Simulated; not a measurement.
# FP, PBE: a self-consistent calculation at fixed positions

Program: an electronic-structure code (development build), plane waves with its own PAW datasets. The system is an isolated atom, molecule or cluster in a periodic box.

## Input

Lengths are in Å, energies in eV and positions fractional. Keys for the starting density, mixing and convergence are left out.

```yaml
crystal:
  lattice:
    - [12.216334, 0.0, 0.0]
    - [0.0, 12.216334, 0.0]
    - [0.0, 0.0, 12.216334]
  atoms:
    - { symbol: F, position: [0.5, 0.5, 0.443383731], spin: 1.0 }
    - { symbol: P, position: [0.5, 0.5, 0.556616269], spin: 1.0 }
kpoints:
  mp_grid: { grid: [1, 1, 1], shift: [0.0, 0.0, 0.0] }
magnetization:
  spin_polarized: true
scf:
  occupations: { method: cold, width: 0.0131 }
hamiltonian:
  pseudopotentials: { kind: paw }
  xc: pbe
basis:
  ecutwfc: 420
```

## Result

- Free energy: -1560.5571 eV per cell, -780.2785 eV per atom (its zero depends on the PAW datasets)
- Energy extrapolated to zero smearing: -1560.5571 eV per cell
- Valence electrons: 12
- k-points at the start of the run: 1
- Spin: collinear
- Total spin moment of the cell: about 2.0 μB

Electrons near each atom are the smooth valence density's integral over a sphere (radii in Å: F 0.96, P 1.39). The spheres may overlap, only waves up to 11 Å⁻¹ are summed, and the values aren't ionic charges. The spin moments are the program's own, from other spheres that don't overlap.

| Atom | Electrons | Spin moment, μB |
|---|---|---|
| F 1 | 6.96 | 0.15 |
| P 2 | 6.60 | 0.15 |

Long-wave Fourier components of the smooth valence density, as its integral over the cell times exp(-iG·r), in electrons:

| h k l | d, Å | Re | Im |
|---|---|---|---|
| 0 0 1 | 12.216 | -10.8 | -0.70 |
| 0 1 0 | 12.216 | -11.5 | 0.00 |
| 1 0 0 | 12.216 | -11.5 | 0.00 |
| 0 1 1 | 8.638 | 10.4 | 0.78 |
| 0 1 -1 | 8.638 | 10.4 | -0.78 |
| 1 0 1 | 8.638 | 10.4 | 0.78 |
| 1 0 -1 | 8.638 | 10.4 | -0.78 |
| 1 1 0 | 8.638 | 11.1 | 0.00 |
| 1 -1 0 | 8.638 | 11.1 | 0.00 |
| 1 1 1 | 7.053 | -10.0 | -0.86 |
| 1 1 -1 | 7.053 | -10.0 | 0.86 |
| 1 -1 1 | 7.053 | -10.0 | -0.86 |
| 1 -1 -1 | 7.053 | -10.0 | 0.86 |
| 0 0 2 | 6.108 | 7.78 | 1.63 |

This state isn't known to be the ground state.
